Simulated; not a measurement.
# Sc4Si7Rh4B, r2SCAN: a self-consistent calculation at fixed positions

Program: an electronic-structure code (development build), plane waves with its own PAW datasets. The cell is a crystal's, with a point defect. It was generated, and needn't be a real material.

## Input

Lengths are in Å, energies in eV and positions fractional. Keys for the starting density, mixing and convergence are left out.

```yaml
crystal:
  lattice:
    - [6.228789, 0.027378, -0.082905]
    - [0.017514, 3.867947, -0.014789]
    - [-0.125399, -0.034969, 9.261446]
  atoms:
    - { symbol: Sc, position: [0.234675, 0.240533, 0.316151] }
    - { symbol: Sc, position: [0.253705, 0.73414, 0.819544] }
    - { symbol: Sc, position: [0.736777, 0.246838, 0.178217] }
    - { symbol: Sc, position: [0.778217, 0.747461, 0.676033] }
    - { symbol: Si, position: [0.220906, 0.23939, 0.036804] }
    - { symbol: Si, position: [0.263219, 0.744841, 0.520977] }
    - { symbol: Si, position: [0.742495, 0.267281, 0.467242] }
    - { symbol: Si, position: [0.770146, 0.74948, 0.973644] }
    - { symbol: Rh, position: [0.572347, 0.244262, 0.903105] }
    - { symbol: Rh, position: [0.911388, 0.748398, 0.405572] }
    - { symbol: Rh, position: [0.08361, 0.246937, 0.589063] }
    - { symbol: Rh, position: [0.423124, 0.750683, 0.103474] }
    - { symbol: Si, position: [0.956707, 0.240707, 0.836475] }
    - { symbol: B, position: [0.546166, 0.748388, 0.3449] }
    - { symbol: Si, position: [0.463569, 0.258411, 0.656433] }
    - { symbol: Si, position: [0.052382, 0.752962, 0.158074] }
kpoints:
  mp_grid: { grid: [3, 5, 2], shift: [0.5, 0.5, 0.0] }
magnetization:
  spin_polarized: false
scf:
  occupations: { method: fermi_dirac, width: 0.0135 }
  lower_state_search: "off"
hamiltonian:
  pseudopotentials: { kind: paw }
  xc: r2scan
basis:
  ecutwfc: 500
```

## Result

- Free energy: -38865.9653 eV per cell, -2429.1228 eV per atom (its zero depends on the PAW datasets)
- Energy extrapolated to zero smearing: -38865.9639 eV per cell
- Valence electrons: 143
- k-points at the start of the run: 16
- Spin: not polarised

Electrons near each atom are the smooth valence density's integral over a sphere (radii in Å: Sc 1.40, Si 1.40, Rh 1.40, B 1.15). The spheres may overlap, only waves up to 11 Å⁻¹ are summed, and the values aren't ionic charges.

| Atom | Electrons |
|---|---|
| Sc 1 | 9.83 |
| Sc 2 | 9.80 |
| Sc 3 | 9.78 |
| Sc 4 | 9.88 |
| Si 5 | 3.98 |
| Si 6 | 3.95 |
| Si 7 | 4.06 |
| Si 8 | 3.92 |
| Rh 9 | 16.79 |
| Rh 10 | 16.91 |
| Rh 11 | 16.94 |
| Rh 12 | 16.78 |
| Si 13 | 3.82 |
| B 14 | 2.54 |
| Si 15 | 3.78 |
| Si 16 | 3.93 |

Long-wave Fourier components of the smooth valence density, as its integral over the cell times exp(-iG·r), in electrons:

| h k l | d, Å | Re | Im |
|---|---|---|---|
| 0 0 1 | 9.259 | -0.71 | -0.94 |
| 1 0 0 | 6.227 | 1.43 | -0.21 |
| 1 0 -1 | 5.232 | -36.8 | -1.56 |
| 1 0 1 | 5.104 | -36.4 | 0.28 |
| 0 0 2 | 4.629 | 3.30 | -0.86 |
| 0 1 0 | 3.868 | 0.24 | 0.04 |
| 1 0 -2 | 3.764 | 5.09 | 0.94 |
| 1 0 2 | 3.668 | -2.57 | 0.81 |
| 0 1 -1 | 3.578 | -5.47 | 0.37 |
| 0 1 1 | 3.559 | 6.27 | -1.41 |
| 1 1 0 | 3.299 | -1.40 | 0.72 |
| 1 -1 0 | 3.273 | 1.23 | -0.50 |
| 1 1 -1 | 3.128 | 27.9 | 1.25 |
| 2 0 0 | 3.114 | -2.38 | 0.53 |

This state isn't known to be the ground state.
